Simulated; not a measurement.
# Hf2Ag2As2, r2SCAN with spin-orbit coupling: a self-consistent calculation at fixed positions

Program: an electronic-structure code (development build), plane waves with its own PAW datasets. The cell is a known structure type with other elements put in, at an estimated volume. It was generated, and needn't be a real material.

## Input

Lengths are in Å, energies in eV and positions fractional. Keys for the starting density, mixing and convergence are left out.

```yaml
crystal:
  lattice:
    - [4.296677, 0.0, 0.0]
    - [-2.148338, 3.721032, 0.0]
    - [0.0, 0.0, 7.865698]
  atoms:
    - { symbol: Hf, position: [0.0, 0.0, 0.0] }
    - { symbol: Hf, position: [0.0, 0.0, 0.5] }
    - { symbol: Ag, position: [0.3333, 0.6667, 0.75] }
    - { symbol: Ag, position: [0.6666, 0.3333, 0.25] }
    - { symbol: As, position: [0.3333, 0.6667, 0.25] }
    - { symbol: As, position: [0.6666, 0.3333, 0.75] }
kpoints:
  mp_grid: { grid: [5, 5, 3], shift: [0.0, 0.0, 0.0] }
magnetization:
  noncollinear: true
  spin_orbit: true
scf:
  occupations: { method: fermi_dirac }
hamiltonian:
  pseudopotentials: { kind: paw_fr }
  xc: r2scan
basis:
  ecutwfc: 500
```

## Result

- Free energy: -56330.4625 eV per cell, -9388.4104 eV per atom (its zero depends on the PAW datasets)
- Energy extrapolated to zero smearing: -56330.4244 eV per cell
- Valence electrons: 120
- k-points at the start of the run: 18
- Spin: spinor wavefunctions, with every site's spin moment under 0.01 μB

Electrons near each atom are the smooth valence density's integral over a sphere (radii in Å: Hf 1.40, Ag 1.40, As 1.40). The spheres may overlap, only waves up to 11 Å⁻¹ are summed, and the values aren't ionic charges.

| Atom | Electrons |
|---|---|
| Hf 1 | 23.62 |
| Hf 2 | 23.62 |
| Ag 3 | 18.37 |
| Ag 4 | 18.37 |
| As 5 | 14.23 |
| As 6 | 14.23 |

Long-wave Fourier components of the smooth valence density, as its integral over the cell times exp(-iG·r), in electrons:

| h k l | d, Å | Re | Im |
|---|---|---|---|
| 0 0 2 | 3.933 | -12.8 | 0.00 |
| 0 1 0 | 3.721 | 13.2 | 0.00 |
| 1 0 0 | 3.721 | 13.2 | -0.01 |
| 1 -1 0 | 3.721 | 13.2 | -0.01 |
| 0 1 1 | 3.364 | -4.91 | 0.00 |
| 0 1 -1 | 3.364 | 4.91 | 0.00 |
| 1 0 1 | 3.364 | 4.91 | 0.00 |
| 1 0 -1 | 3.364 | -4.91 | 0.00 |
| 1 -1 1 | 3.364 | -4.91 | 0.00 |
| 1 -1 -1 | 3.364 | 4.91 | 0.00 |
| 0 1 2 | 2.703 | 52.9 | 0.00 |
| 0 1 -2 | 2.703 | 52.9 | 0.00 |
| 1 0 2 | 2.703 | 53.0 | 0.01 |
| 1 0 -2 | 2.703 | 53.0 | 0.01 |

This state isn't known to be the ground state.
